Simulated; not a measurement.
# YbNb2Sn2, a composed functional: a self-consistent calculation at fixed positions

Program: an electronic-structure code (development build), plane waves with its own PAW datasets. The cell is a crystal's, with a point defect. It was generated, and needn't be a real material.

## Input

Lengths are in Å, energies in eV and positions fractional. Keys for the starting density, mixing and convergence are left out.

```yaml
crystal:
  lattice:
    - [2.367112, 4.047237, -0.077128]
    - [-2.247865, 3.97839, -0.081174]
    - [0.006508, -0.146972, 7.41188]
  atoms:
    - { symbol: Yb, position: [0.999216, 0.956187, 0.751317] }
    - { symbol: Nb, position: [0.316215, 0.334612, 0.057548] }
    - { symbol: Nb, position: [0.639675, 0.657607, 0.562532] }
    - { symbol: Sn, position: [0.363524, 0.299363, 0.465485] }
    - { symbol: Sn, position: [0.673628, 0.671335, 0.985333] }
kpoints:
  mp_grid: { grid: [5, 5, 3], shift: [0.5, 0.5, 0.0] }
magnetization:
  spin_polarized: false
scf:
  occupations: { method: fermi_dirac, width: 0.1321 }
  lower_state_search: standard
hamiltonian:
  pseudopotentials: { kind: paw }
  xc: { exchange: r2scan, correlation: pbesol }
basis:
  ecutwfc: 500
```

## Result

- Free energy: -35050.6828 eV per cell, -7010.1366 eV per atom (its zero depends on the PAW datasets)
- Energy extrapolated to zero smearing: -35050.4503 eV per cell
- Valence electrons: 78
- k-points at the start of the run: 38
- Spin: not polarised

Electrons near each atom are the smooth valence density's integral over a sphere (radii in Å: Yb 1.40, Nb 1.40, Sn 1.40). The spheres may overlap, only waves up to 11 Å⁻¹ are summed, and the values aren't ionic charges.

| Atom | Electrons |
|---|---|
| Yb 1 | 22.11 |
| Nb 2 | 11.18 |
| Nb 3 | 11.35 |
| Sn 4 | 12.50 |
| Sn 5 | 12.58 |

Long-wave Fourier components of the smooth valence density, as its integral over the cell times exp(-iG·r), in electrons:

| h k l | d, Å | Re | Im |
|---|---|---|---|
| 0 0 1 | 7.407 | 0.55 | 21.0 |
| 1 0 0 | 4.051 | -1.53 | 0.14 |
| 1 1 0 | 4.009 | -0.39 | 4.24 |
| 0 1 0 | 3.948 | 1.22 | 4.23 |
| 0 0 2 | 3.704 | 11.9 | -5.20 |
| 1 1 -1 | 3.586 | -5.28 | -21.0 |
| 1 0 -1 | 3.581 | 10.9 | -15.3 |
| 1 0 1 | 3.528 | -3.71 | 20.7 |
| 0 1 -1 | 3.516 | 11.2 | -12.7 |
| 1 1 1 | 3.469 | 0.02 | 15.8 |
| 0 1 1 | 3.453 | -13.5 | 21.3 |
| 1 1 -2 | 2.776 | -24.2 | -6.49 |
| 1 0 -2 | 2.758 | -29.1 | -1.57 |
| 0 1 -2 | 2.731 | -27.0 | -7.54 |

This state isn't known to be the ground state.
